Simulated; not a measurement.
# PIr2, a composed functional: a self-consistent calculation at fixed positions

Program: an electronic-structure code (development build), plane waves with its own PAW datasets. The cell matches entry 1539075 of the Crystallography Open Database, at 0.989 times its volume per atom.

## Input

Lengths are in Å, energies in eV and positions fractional. Keys for the starting density, mixing and convergence are left out.

```yaml
crystal:
  lattice:
    - [0.0, 2.76149025, 2.76149025]
    - [2.76149025, 0.0, 2.76149025]
    - [2.76149025, 2.76149025, 0.0]
  atoms:
    - { symbol: P, position: [0.0, 0.0, 0.0] }
    - { symbol: Ir, position: [0.25, 0.25, 0.25] }
    - { symbol: Ir, position: [0.75, 0.75, 0.75] }
kpoints:
  mp_grid: { grid: [6, 6, 6], shift: [0.0, 0.0, 0.0] }
magnetization:
  spin_polarized: false
scf:
  occupations: { method: fermi_dirac }
  lower_state_search: "off"
hamiltonian:
  pseudopotentials: { kind: paw }
  xc: { exchange: { b88: 0.75, rpbe: 0.25 }, correlation: pbe }
basis:
  ecutwfc: 420
```

## Result

- Free energy: -24696.5390 eV per cell, -8232.1797 eV per atom (its zero depends on the PAW datasets)
- Energy extrapolated to zero smearing: -24696.5203 eV per cell
- Valence electrons: 39
- k-points at the start of the run: 16
- Spin: not polarised

Electrons near each atom are the smooth valence density's integral over a sphere (radii in Å: P 1.39, Ir 1.40). The spheres may overlap, only waves up to 11 Å⁻¹ are summed, and the values aren't ionic charges.

| Atom | Electrons |
|---|---|
| P 1 | 5.82 |
| Ir 2 | 16.40 |
| Ir 3 | 16.40 |

Long-wave Fourier components of the smooth valence density, as its integral over the cell times exp(-iG·r), in electrons:

| h k l | d, Å | Re | Im |
|---|---|---|---|
| 0 0 1 | 3.189 | 1.95 | 0.00 |
| 0 1 0 | 3.189 | 1.95 | 0.00 |
| 1 0 0 | 3.189 | 1.95 | 0.00 |
| 1 1 1 | 3.189 | 1.95 | 0.00 |
| 0 1 1 | 2.761 | -16.8 | 0.00 |
| 1 0 1 | 2.761 | -16.8 | 0.00 |
| 1 1 0 | 2.761 | -16.8 | 0.00 |
| 1 2 1 | 1.953 | 11.1 | 0.00 |
| 2 1 1 | 1.953 | 11.1 | 0.00 |
| 0 1 -1 | 1.953 | 11.1 | 0.00 |
| 1 0 -1 | 1.953 | 11.1 | 0.00 |
| 1 1 2 | 1.953 | 11.1 | 0.00 |
| 1 -1 0 | 1.953 | 11.1 | 0.00 |
| 0 1 2 | 1.665 | -0.19 | 0.00 |

This state isn't known to be the ground state.
